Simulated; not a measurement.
# Sb4Se4I4, a composed functional: a self-consistent calculation at fixed positions

Program: an electronic-structure code (development build), plane waves with its own PAW datasets. The cell is a crystal's, with a point defect. It was generated, and needn't be a real material.

## Input

Lengths are in Å, energies in eV and positions fractional. Keys for the starting density, mixing and convergence are left out.

```yaml
crystal:
  lattice:
    - [8.508641, 0.107943, -0.016835]
    - [0.051217, 4.099584, 0.013475]
    - [-0.020152, 0.033996, 9.918246]
  atoms:
    - { symbol: Sb, position: [0.142311, 0.268529, 0.107116] }
    - { symbol: Sb, position: [0.384383, 0.741189, 0.624306] }
    - { symbol: Se, position: [0.626078, 0.309357, 0.392929] }
    - { symbol: Sb, position: [0.872448, 0.755517, 0.872831] }
    - { symbol: Sb, position: [0.818428, 0.227868, 0.03535] }
    - { symbol: Se, position: [0.663558, 0.767408, 0.534909] }
    - { symbol: Se, position: [0.352767, 0.242784, 0.401249] }
    - { symbol: Se, position: [0.194161, 0.73459, 0.94122] }
    - { symbol: I, position: [0.525615, 0.227308, 0.844115] }
    - { symbol: I, position: [0.980193, 0.80851, 0.31009] }
    - { symbol: I, position: [0.015517, 0.17329, 0.68065] }
    - { symbol: I, position: [0.492609, 0.732501, 0.163718] }
kpoints:
  mp_grid: { grid: [2, 5, 2], shift: [0.0, 0.5, 0.0] }
magnetization:
  spin_polarized: false
scf:
  occupations: { method: gaussian, width: 0.1132 }
  lower_state_search: "off"
hamiltonian:
  pseudopotentials: { kind: paw }
  xc: { exchange: r2scan, correlation: pbe }
basis:
  ecutwfc: 500
```

## Result

- Free energy: -78014.2248 eV per cell, -6501.1854 eV per atom (its zero depends on the PAW datasets)
- Energy extrapolated to zero smearing: -78014.2226 eV per cell
- Valence electrons: 192
- k-points at the start of the run: 12
- Spin: not polarised

Electrons near each atom are the smooth valence density's integral over a sphere (radii in Å: Sb 1.40, Se 1.40, I 1.40). The spheres may overlap, only waves up to 11 Å⁻¹ are summed, and the values aren't ionic charges.

| Atom | Electrons |
|---|---|
| Sb 1 | 12.98 |
| Sb 2 | 12.83 |
| Se 3 | 14.97 |
| Sb 4 | 13.15 |
| Sb 5 | 13.25 |
| Se 6 | 15.06 |
| Se 7 | 14.91 |
| Se 8 | 15.06 |
| I 9 | 15.08 |
| I 10 | 15.09 |
| I 11 | 15.13 |
| I 12 | 15.08 |

Long-wave Fourier components of the smooth valence density, as its integral over the cell times exp(-iG·r), in electrons:

| h k l | d, Å | Re | Im |
|---|---|---|---|
| 0 0 1 | 9.918 | 4.11 | -2.32 |
| 1 0 0 | 8.507 | -8.44 | 2.17 |
| 1 0 -1 | 6.470 | 26.0 | -11.5 |
| 1 0 1 | 6.444 | 22.1 | -0.95 |
| 0 0 2 | 4.959 | 12.4 | 12.1 |
| 1 0 -2 | 4.292 | 1.53 | 10.3 |
| 1 0 2 | 4.277 | -18.5 | 1.32 |
| 2 0 0 | 4.253 | 21.6 | -2.61 |
| 0 1 0 | 4.098 | 6.88 | 1.62 |
| 2 0 -1 | 3.915 | -0.89 | 1.23 |
| 2 0 1 | 3.903 | -12.6 | 1.22 |
| 0 1 1 | 3.797 | -6.48 | 6.19 |
| 0 1 -1 | 3.779 | 2.59 | -6.08 |
| 1 1 0 | 3.729 | 11.8 | 4.15 |

This state isn't known to be the ground state.
